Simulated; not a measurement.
# Cr3Al11, r2SCAN: a self-consistent calculation at fixed positions

Program: an electronic-structure code (development build), plane waves with its own PAW datasets. The cell is a crystal's, with a point defect. It was generated, and needn't be a real material.

## Input

Lengths are in Å, energies in eV and positions fractional. Keys for the starting density, mixing and convergence are left out.

```yaml
crystal:
  lattice:
    - [4.99728, 0.007852, -0.075308]
    - [2.485384, -8.73286, -0.029089]
    - [0.963694, 0.006345, -4.821563]
  atoms:
    - { symbol: Cr, position: [0.290297, 0.28655, 0.180073] }
    - { symbol: Cr, position: [0.542423, 0.740407, 0.177713] }
    - { symbol: Cr, position: [0.835741, 0.9866, 0.78266] }
    - { symbol: Al, position: [0.642734, 0.0148, 0.338649] }
    - { symbol: Al, position: [0.814987, 0.238398, 0.031328] }
    - { symbol: Al, position: [0.094248, 0.773764, 0.094282] }
    - { symbol: Al, position: [0.450266, 0.240688, 0.658721] }
    - { symbol: Al, position: [0.680505, 0.75743, 0.681075] }
    - { symbol: Al, position: [0.034262, 0.154342, 0.525886] }
    - { symbol: Al, position: [0.170794, 0.858923, 0.542157] }
    - { symbol: Al, position: [0.883396, 0.449447, 0.357442] }
    - { symbol: Al, position: [0.293039, 0.525796, 0.459111] }
    - { symbol: Al, position: [0.013291, 0.486511, 0.899569] }
    - { symbol: Al, position: [0.471787, 0.521479, 0.944741] }
kpoints:
  mp_grid: { grid: [4, 2, 4], shift: [0.0, 0.0, 0.0] }
magnetization:
  spin_polarized: false
scf:
  occupations: { method: fermi_dirac, width: 0.0156 }
  lower_state_search: "off"
hamiltonian:
  pseudopotentials: { kind: paw }
  xc: r2scan
basis:
  ecutwfc: 500
```

## Result

- Free energy: -16086.1593 eV per cell, -1149.0114 eV per atom (its zero depends on the PAW datasets)
- Energy extrapolated to zero smearing: -16086.1540 eV per cell
- Valence electrons: 75
- k-points at the start of the run: 20
- Spin: not polarised

Electrons near each atom are the smooth valence density's integral over a sphere (radii in Å: Cr 1.40, Al 1.40). The spheres may overlap, only waves up to 11 Å⁻¹ are summed, and the values aren't ionic charges.

| Atom | Electrons |
|---|---|
| Cr 1 | 13.91 |
| Cr 2 | 13.70 |
| Cr 3 | 13.99 |
| Al 4 | 2.29 |
| Al 5 | 2.36 |
| Al 6 | 2.41 |
| Al 7 | 2.36 |
| Al 8 | 2.29 |
| Al 9 | 2.65 |
| Al 10 | 3.13 |
| Al 11 | 2.62 |
| Al 12 | 2.48 |
| Al 13 | 2.67 |
| Al 14 | 2.54 |

Long-wave Fourier components of the smooth valence density, as its integral over the cell times exp(-iG·r), in electrons:

| h k l | d, Å | Re | Im |
|---|---|---|---|
| 0 1 0 | 8.737 | 5.97 | 0.81 |
| 0 0 1 | 4.806 | 10.2 | -9.03 |
| 1 0 0 | 4.708 | -6.35 | 1.80 |
| 1 1 0 | 4.702 | -5.94 | 5.71 |
| 0 2 0 | 4.368 | -9.99 | 5.96 |
| 0 1 -1 | 4.215 | -0.67 | -12.8 |
| 0 1 1 | 4.208 | -2.43 | 14.2 |
| 1 0 1 | 3.769 | -19.7 | 15.9 |
| 1 1 1 | 3.763 | -17.1 | 14.1 |
| 1 -1 0 | 3.748 | 19.2 | 19.4 |
| 1 2 0 | 3.738 | 21.5 | 17.0 |
| 0 2 -1 | 3.236 | -7.93 | -23.6 |
| 0 2 1 | 3.230 | -4.94 | 26.9 |
| 1 -1 1 | 3.221 | 6.60 | 0.88 |

This state isn't known to be the ground state.
